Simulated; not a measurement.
# CaH2, r2SCAN: a self-consistent calculation at fixed positions

Program: an electronic-structure code (development build), plane waves with its own PAW datasets. The system is an isolated atom, molecule or cluster in a periodic box.

## Input

Lengths are in Å, energies in eV and positions fractional. Keys for the starting density, mixing and convergence are left out.

```yaml
crystal:
  lattice:
    - [14.813802, 0.0, 0.0]
    - [0.0, 14.813802, 0.0]
    - [0.0, 0.0, 14.813802]
  atoms:
    - { symbol: Ca, position: [0.5, 0.5, 0.5] }
    - { symbol: H, position: [0.5, 0.5, 0.644164594] }
    - { symbol: H, position: [0.5, 0.5, 0.355835406] }
kpoints:
  mp_grid: { grid: [1, 1, 1], shift: [0.0, 0.0, 0.0] }
magnetization:
  spin_polarized: false
scf:
  occupations: { method: fermi_dirac }
  lower_state_search: "off"
hamiltonian:
  pseudopotentials: { kind: paw }
  xc: r2scan
basis:
  ecutwfc: 500
```

## Result

- Free energy: -1851.5246 eV per cell, -617.1749 eV per atom (its zero depends on the PAW datasets)
- Energy extrapolated to zero smearing: -1851.5246 eV per cell
- Valence electrons: 12
- k-points at the start of the run: 1
- Spin: not polarised

Electrons near each atom are the smooth valence density's integral over a sphere (radii in Å: Ca 1.40, H 0.66). The spheres may overlap, only waves up to 11 Å⁻¹ are summed, and the values aren't ionic charges.

| Atom | Electrons |
|---|---|
| Ca 1 | 8.27 |
| H 2 | 0.61 |
| H 3 | 0.61 |

Long-wave Fourier components of the smooth valence density, as its integral over the cell times exp(-iG·r), in electrons:

| h k l | d, Å | Re | Im |
|---|---|---|---|
| 0 0 1 | 14.814 | -10.5 | 0.00 |
| 0 1 0 | 14.814 | -11.7 | 0.00 |
| 1 0 0 | 14.814 | -11.7 | 0.00 |
| 0 1 1 | 10.475 | 10.3 | 0.00 |
| 0 1 -1 | 10.475 | 10.3 | 0.00 |
| 1 0 1 | 10.475 | 10.3 | 0.00 |
| 1 0 -1 | 10.475 | 10.3 | 0.00 |
| 1 1 0 | 10.475 | 11.4 | 0.00 |
| 1 -1 0 | 10.475 | 11.4 | 0.00 |
| 1 1 1 | 8.553 | -10.1 | 0.00 |
| 1 1 -1 | 8.553 | -10.1 | 0.00 |
| 1 -1 1 | 8.553 | -10.1 | 0.00 |
| 1 -1 -1 | 8.553 | -10.1 | 0.00 |
| 0 0 2 | 7.407 | 7.31 | 0.00 |

This state isn't known to be the ground state.
